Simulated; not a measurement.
# TbPd2Si2, r2SCAN +U: a self-consistent calculation at fixed positions

Program: an electronic-structure code (development build), plane waves with its own PAW datasets. The cell is strained, with displaced atoms. It was generated, and needn't be a real material.

## Input

Lengths are in Å, energies in eV and positions fractional. Keys for the starting density, mixing and convergence are left out.

```yaml
crystal:
  lattice:
    - [0.017066, 4.212855, 0.09306]
    - [4.102535, 0.017066, 0.033438]
    - [2.019062, 2.001584, -4.847723]
  atoms:
    - { symbol: Tb, position: [0.950267, 0.020276, 0.979442], spin: 6.0 }
    - { symbol: Pd, position: [0.809318, 0.208919, 0.477144], spin: 1.0 }
    - { symbol: Pd, position: [0.213055, 0.814435, 0.548757], spin: 1.0 }
    - { symbol: Si, position: [0.338236, 0.369904, 0.260502] }
    - { symbol: Si, position: [0.616506, 0.625105, 0.829902] }
kpoints:
  mp_grid: { grid: [5, 5, 4], shift: [0.5, 0.5, 0.0] }
magnetization:
  spin_polarized: true
scf:
  occupations: { method: gaussian, width: 0.0272 }
hamiltonian:
  pseudopotentials: { kind: paw }
  xc: r2scan
  hubbard:
    projectors: all-electron-ortho-atomic
    sites:
      - { species: Pd, l: d, u_eff: 2.15 }
      - { species: Tb, l: f, u_eff: 3.43 }
basis:
  ecutwfc: 500
```

## Result

- Free energy: -25207.1728 eV per cell, -5041.4346 eV per atom (its zero depends on the PAW datasets)
- Energy extrapolated to zero smearing: -25207.1727 eV per cell
- Valence electrons: 63
- k-points at the start of the run: 51
- Spin: collinear
- Total spin moment of the cell: about 6.0 μB

Electrons near each atom are the smooth valence density's integral over a sphere (radii in Å: Tb 1.40, Pd 1.40, Si 1.40). The spheres may overlap, only waves up to 11 Å⁻¹ are summed, and the values aren't ionic charges. The spin moments are the program's own, from other spheres that don't overlap.

| Atom | Electrons | Spin moment, μB |
|---|---|---|
| Tb 1 | 16.77 | 6.03 |
| Pd 2 | 17.86 | -0.01 |
| Pd 3 | 17.83 | -0.01 |
| Si 4 | 4.21 | -0.01 |
| Si 5 | 3.83 | -0.02 |

Long-wave Fourier components of the smooth valence density, as the integral over the cell of the density times exp(-iG·r), in electrons:

| h k l | d, Å | Re | Im |
|---|---|---|---|
| 0 0 1 | 4.907 | -13.3 | 4.07 |
| 1 0 0 | 3.933 | 18.8 | 3.32 |
| 1 0 1 | 3.807 | 6.77 | 6.57 |
| 0 1 0 | 3.807 | 19.6 | -2.40 |
| 0 1 1 | 3.763 | -3.87 | 3.07 |
| 1 1 1 | 2.949 | -9.13 | 8.29 |
| 1 -1 0 | 2.927 | -6.30 | 4.97 |
| 1 0 -1 | 2.641 | 0.25 | 2.12 |
| 0 1 -1 | 2.578 | 8.16 | -2.38 |
| 1 1 0 | 2.577 | 30.0 | -1.15 |
| 0 1 2 | 2.538 | 23.8 | -2.18 |
| 1 -1 -1 | 2.536 | 22.6 | 4.20 |
| 1 0 2 | 2.528 | 5.56 | 5.95 |
| 1 -1 1 | 2.492 | 26.5 | 3.78 |

This state isn't known to be the ground state. An open f shell has many self-consistent states, and a run often ends in a higher one.
